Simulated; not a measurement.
# HGeSrGa, HSE06: a self-consistent calculation at fixed positions

Program: an electronic-structure code (development build), plane waves with its own PAW datasets. The cell is strained, with displaced atoms. It was generated, and needn't be a real material.

## Input

Lengths are in Å, energies in eV and positions fractional. Keys for the starting density, mixing and convergence are left out.

```yaml
crystal:
  lattice:
    - [2.162003, 3.633269, 0.086345]
    - [-2.02682, 3.555221, 0.067033]
    - [0.022813, 0.104606, 5.007586]
  atoms:
    - { symbol: H, position: [0.683537, 0.669557, 0.921724] }
    - { symbol: Ge, position: [0.371189, 0.263895, 0.433015] }
    - { symbol: Sr, position: [0.970485, 0.034198, 0.024798] }
    - { symbol: Ga, position: [0.698178, 0.680659, 0.545289] }
kpoints:
  mp_grid: { grid: [3, 3, 2], shift: [0, 0, 0] }
magnetization:
  spin_polarized: false
scf:
  occupations: { method: gaussian, width: 0.1331 }
hamiltonian:
  pseudopotentials: { kind: paw }
  xc: hse06
basis:
  ecutwfc: 420
```

## Result

The hybrid ran on the mesh above. Its free energy and density were then corrected to a 5×5×4 mesh, by adding the change that a PBE run showed between the two meshes.

- Free energy: -11643.1641 eV per cell, -2910.7910 eV per atom (its zero depends on the PAW datasets)
- Valence electrons: 38
- k-points at the start of the run: 10
- Spin: not polarised

Electrons near each atom are the smooth valence density's integral over a sphere (radii in Å: H 0.66, Ge 1.40, Sr 1.40, Ga 1.40). The spheres may overlap, only waves up to 11 Å⁻¹ are summed, and the values aren't ionic charges.

| Atom | Electrons |
|---|---|
| H 1 | 0.67 |
| Ge 2 | 13.27 |
| Sr 3 | 8.07 |
| Ga 4 | 12.29 |

Long-wave Fourier components of the smooth valence density, as its integral over the cell times exp(-iG·r), in electrons:

| h k l | d, Å | Re | Im |
|---|---|---|---|
| 0 0 1 | 5.004 | -13.8 | -2.52 |
| 1 0 0 | 3.676 | -5.49 | 3.45 |
| 1 1 0 | 3.590 | -9.18 | 0.39 |
| 0 1 0 | 3.559 | -0.14 | -2.22 |
| 1 0 1 | 3.004 | 7.64 | 0.73 |
| 1 1 1 | 2.977 | 21.2 | -1.42 |
| 1 0 -1 | 2.923 | 18.3 | -1.54 |
| 0 1 1 | 2.920 | 1.72 | -1.01 |
| 0 1 -1 | 2.882 | 14.8 | 2.08 |
| 1 1 -1 | 2.861 | 10.8 | -1.10 |
| 0 0 2 | 2.502 | 16.4 | 1.44 |
| 2 1 0 | 2.112 | 17.1 | -3.40 |
| 1 0 2 | 2.096 | 4.41 | -0.70 |
| 1 1 2 | 2.094 | -11.9 | -2.74 |

This state isn't known to be the ground state.
